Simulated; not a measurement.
# Sb4Nb2, r2SCAN: a self-consistent calculation at fixed positions

Program: an electronic-structure code (development build), plane waves with its own PAW datasets. The cell matches entry 2009932 of the Crystallography Open Database, at 0.983 times its volume per atom.

## Input

Lengths are in Å, energies in eV and positions fractional. Keys for the starting density, mixing and convergence are left out.

```yaml
crystal:
  lattice:
    - [5.07894279, 1.80432201, 0.0]
    - [5.07894279, -1.80432201, 0.0]
    - [4.13678847, 0.0, -7.15646799]
  atoms:
    - { symbol: Sb, position: [0.4052, 0.4052, 0.8872] }
    - { symbol: Sb, position: [0.5948, 0.5948, 0.1128] }
    - { symbol: Sb, position: [0.8526, 0.8526, 0.5346] }
    - { symbol: Sb, position: [0.1474, 0.1474, 0.4654] }
    - { symbol: Nb, position: [0.1522, 0.1522, 0.8096] }
    - { symbol: Nb, position: [0.8478, 0.8478, 0.1904] }
kpoints:
  mp_grid: { grid: [5, 5, 3], shift: [0.5, 0.5, 0.0] }
magnetization:
  spin_polarized: false
scf:
  occupations: { method: methfessel_paxton, width: 0.2455 }
  lower_state_search: "off"
hamiltonian:
  pseudopotentials: { kind: paw }
  xc: r2scan
basis:
  ecutwfc: 500
```

## Result

- Free energy: -35125.5806 eV per cell, -5854.2634 eV per atom (its zero depends on the PAW datasets)
- Energy extrapolated to zero smearing: -35125.5815 eV per cell
- Valence electrons: 86
- k-points at the start of the run: 24
- Spin: not polarised

Electrons near each atom are the smooth valence density's integral over a sphere (radii in Å: Sb 1.40, Nb 1.40). The spheres may overlap, only waves up to 11 Å⁻¹ are summed, and the values aren't ionic charges.

| Atom | Electrons |
|---|---|
| Sb 1 | 13.27 |
| Sb 2 | 13.27 |
| Sb 3 | 13.30 |
| Sb 4 | 13.30 |
| Nb 5 | 11.37 |
| Nb 6 | 11.37 |

Long-wave Fourier components of the smooth valence density, as its integral over the cell times exp(-iG·r), in electrons:

| h k l | d, Å | Re | Im |
|---|---|---|---|
| 0 0 1 | 7.157 | 2.55 | 0.00 |
| 1 1 1 | 5.035 | 8.97 | 0.00 |
| 1 1 0 | 4.397 | -4.19 | 0.00 |
| 1 1 2 | 3.886 | 0.18 | 0.00 |
| 0 0 2 | 3.578 | 9.61 | 0.00 |
| 0 1 0 | 3.338 | 4.32 | 0.00 |
| 1 0 0 | 3.338 | 4.32 | 0.00 |
| 0 1 1 | 3.273 | -5.01 | 0.00 |
| 1 0 1 | 3.273 | -5.01 | 0.00 |
| 1 1 -1 | 3.115 | 11.0 | 0.00 |
| 0 1 -1 | 2.827 | -30.8 | 0.00 |
| 1 0 -1 | 2.827 | -30.8 | 0.00 |
| 1 1 3 | 2.752 | -23.5 | 0.00 |
| 0 1 2 | 2.712 | 22.9 | 0.00 |

This state isn't known to be the ground state.
